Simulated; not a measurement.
# Cu2ErNd, PBE: a self-consistent calculation at fixed positions

Program: an electronic-structure code (development build), plane waves with its own PAW datasets. The cell is a known structure type with other elements put in, then strained and with its atoms displaced. It was generated, and needn't be a real material.

## Input

Lengths are in Å, energies in eV and positions fractional. Keys for the starting density, mixing and convergence are left out.

```yaml
crystal:
  lattice:
    - [-0.002116, 3.39995, 3.402654]
    - [3.398979, 0.000594, 3.399945]
    - [3.401315, 3.399576, -0.001742]
  atoms:
    - { symbol: Cu, position: [0.234109, 0.267395, 0.213216] }
    - { symbol: Cu, position: [0.682101, 0.794624, 0.749335] }
    - { symbol: Er, position: [0.001964, 0.004804, 0.025125] }
    - { symbol: Nd, position: [0.457916, 0.533313, 0.503965] }
kpoints:
  mp_grid: { grid: [5, 5, 5], shift: [0.0, 0.0, 0.0] }
magnetization:
  spin_polarized: false
scf:
  occupations: { method: fermi_dirac }
  lower_state_search: "off"
hamiltonian:
  pseudopotentials: { kind: paw }
  xc: pbe
basis:
  ecutwfc: 420
```

## Result

- Free energy: -32666.2697 eV per cell, -8166.5674 eV per atom (its zero depends on the PAW datasets)
- Energy extrapolated to zero smearing: -32665.7509 eV per cell
- Valence electrons: 74
- k-points at the start of the run: 63
- Spin: not polarised

Electrons near each atom are the smooth valence density's integral over a sphere (radii in Å: Cu 1.40, Er 1.40, Nd 1.40). The spheres may overlap, only waves up to 11 Å⁻¹ are summed, and the values aren't ionic charges.

| Atom | Electrons |
|---|---|
| Cu 1 | 18.63 |
| Cu 2 | 18.62 |
| Er 3 | 20.18 |
| Nd 4 | 11.62 |

Long-wave Fourier components of the smooth valence density, as its integral over the cell times exp(-iG·r), in electrons:

| h k l | d, Å | Re | Im |
|---|---|---|---|
| 1 0 0 | 3.929 | 3.39 | -3.86 |
| 0 0 1 | 3.929 | 11.6 | -2.01 |
| 1 1 1 | 3.926 | 6.71 | -3.84 |
| 0 1 0 | 3.925 | 11.1 | 0.77 |
| 1 1 0 | 3.402 | -7.38 | -2.36 |
| 0 1 1 | 3.401 | -7.30 | -2.37 |
| 1 0 1 | 3.400 | -5.72 | -12.3 |
| 1 0 -1 | 2.407 | 41.3 | 6.73 |
| 2 1 1 | 2.405 | 39.6 | 9.90 |
| 1 1 2 | 2.405 | 40.5 | 3.35 |
| 0 1 -1 | 2.404 | 41.4 | -7.22 |
| 1 -1 0 | 2.404 | 38.9 | 13.4 |
| 1 2 1 | 2.404 | 42.2 | -3.86 |
| 2 1 0 | 2.052 | 12.6 | 0.15 |

This state isn't known to be the ground state.
